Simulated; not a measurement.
# Bi2O2I2, a composed functional: a self-consistent calculation at fixed positions

Program: an electronic-structure code (development build), plane waves with its own PAW datasets. The cell is a slab in vacuum. It was generated, and needn't be a real material.

## Input

Lengths are in Å, energies in eV and positions fractional. Keys for the starting density, mixing and convergence are left out.

```yaml
crystal:
  lattice:
    - [4.109658, 0.0, 0.0]
    - [-0.350453, 10.273946, 0.0]
    - [0.0, 0.0, 20.26252146]
  atoms:
    - { symbol: Bi, position: [0.002971, 0.20908, 0.49312368] }
    - { symbol: Bi, position: [0.493695, 0.903392, 0.44734682] }
    - { symbol: O, position: [0.982402, 0.017608, 0.4194937] }
    - { symbol: O, position: [0.494401, 0.097432, 0.51681953] }
    - { symbol: I, position: [0.990941, 0.825968, 0.58050631] }
    - { symbol: I, position: [0.481707, 0.466808, 0.54911174] }
kpoints:
  mp_grid: { grid: [5, 2, 1], shift: [0.5, 0.0, 0.0] }
magnetization:
  spin_polarized: false
scf:
  occupations: { method: fermi_dirac }
  lower_state_search: "off"
hamiltonian:
  pseudopotentials: { kind: paw }
  xc:
    exchange: { pbe: { weight: 1.0, kappa: 0.747, mu: 0.2312 } }
    correlation: lyp
efield:
  axis: 3
  dipole_correction: true
  amplitude: 0.017
basis:
  ecutwfc: 420
```

## Result

- Free energy: -40968.3442 eV per cell, -6828.0574 eV per atom (its zero depends on the PAW datasets)
- Energy extrapolated to zero smearing: -40968.3217 eV per cell
- Valence electrons: 76
- k-points at the start of the run: 6
- Spin: not polarised

Electrons near each atom are the smooth valence density's integral over a sphere (radii in Å: Bi 1.40, O 0.95, I 1.40). The spheres may overlap, only waves up to 11 Å⁻¹ are summed, and the values aren't ionic charges.

| Atom | Electrons |
|---|---|
| Bi 1 | 12.46 |
| Bi 2 | 12.48 |
| O 3 | 5.48 |
| O 4 | 5.47 |
| I 5 | 14.98 |
| I 6 | 15.00 |

Long-wave Fourier components of the smooth valence density, as its integral over the cell times exp(-iG·r), in electrons:

| h k l | d, Å | Re | Im |
|---|---|---|---|
| 0 0 1 | 20.262 | -70.4 | 5.66 |
| 0 1 0 | 10.274 | 17.2 | 1.43 |
| 0 0 2 | 10.131 | 55.4 | -9.66 |
| 0 1 1 | 9.163 | -19.4 | -6.86 |
| 0 1 -1 | 9.163 | -11.5 | 7.84 |
| 0 1 2 | 7.214 | 16.9 | 7.94 |
| 0 1 -2 | 7.214 | 4.59 | -19.0 |
| 0 0 3 | 6.754 | -35.3 | 11.1 |
| 0 1 3 | 5.644 | -10.6 | -5.58 |
| 0 1 -3 | 5.644 | 1.07 | 29.2 |
| 0 2 0 | 5.137 | 6.32 | 15.7 |
| 0 0 4 | 5.066 | 15.3 | -9.96 |
| 0 2 1 | 4.979 | -9.79 | -16.8 |
| 0 2 -1 | 4.979 | -1.70 | -10.1 |

This state isn't known to be the ground state.
